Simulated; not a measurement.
# C2Li2, a composed functional: a self-consistent calculation at fixed positions

Program: an electronic-structure code (development build), plane waves with its own PAW datasets. The cell is strained, with displaced atoms. It was generated, and needn't be a real material.

## Input

Lengths are in Å, energies in eV and positions fractional. Keys for the starting density, mixing and convergence are left out.

```yaml
crystal:
  lattice:
    - [-1.715228, 2.323938, 2.698886]
    - [3.609692, 0.074326, 0.054373]
    - [1.813554, 2.341778, -2.648669]
  atoms:
    - { symbol: C, position: [0.12262, 0.997899, 0.123592] }
    - { symbol: C, position: [0.878283, 0.999907, 0.872455] }
    - { symbol: Li, position: [0.731921, 0.249576, 0.257548] }
    - { symbol: Li, position: [0.261286, 0.766965, 0.7305] }
kpoints:
  mp_grid: { grid: [3, 4, 3], shift: [0, 0, 0] }
magnetization:
  spin_polarized: false
scf:
  occupations: { method: cold, width: 0.0346 }
hamiltonian:
  pseudopotentials: { kind: paw }
  xc: { preset: r2scan0, exx: 0.313 }
basis:
  ecutwfc: 500
```

## Result

The hybrid ran on the mesh above. Its free energy and density were then corrected to a 5×6×5 mesh, by adding the change that an r2SCAN run showed between the two meshes.

- Free energy: -913.1010 eV per cell, -228.2752 eV per atom (its zero depends on the PAW datasets)
- Valence electrons: 14
- k-points at the start of the run: 19
- Spin: not polarised

Electrons near each atom are the smooth valence density's integral over a sphere (radii in Å: C 1.06, Li 1.40). The spheres may overlap, only waves up to 11 Å⁻¹ are summed, and the values aren't ionic charges.

| Atom | Electrons |
|---|---|
| C 1 | 4.54 |
| C 2 | 4.54 |
| Li 3 | 2.99 |
| Li 4 | 3.00 |

Long-wave Fourier components of the smooth valence density, as its integral over the cell times exp(-iG·r), in electrons:

| h k l | d, Å | Re | Im |
|---|---|---|---|
| 1 0 0 | 3.565 | 3.62 | -0.02 |
| 0 0 1 | 3.494 | 3.49 | 0.03 |
| 0 1 0 | 3.040 | 5.23 | 0.03 |
| 1 -1 -1 | 2.959 | 5.32 | -0.10 |
| 0 1 1 | 2.911 | -0.44 | 0.11 |
| 1 -1 0 | 2.797 | -0.47 | -0.30 |
| 1 0 -1 | 2.700 | 0.89 | -0.01 |
| 1 0 1 | 2.331 | 3.35 | 0.19 |
| 1 1 0 | 2.016 | 4.79 | -0.09 |
| 0 1 -1 | 1.953 | 4.55 | -0.27 |
| 1 -1 -2 | 1.944 | 4.48 | -0.06 |
| 2 -1 -1 | 1.932 | 4.55 | 0.12 |
| 1 1 1 | 1.893 | 0.30 | 0.01 |
| 0 1 2 | 1.852 | 0.41 | 0.01 |

This state isn't known to be the ground state.
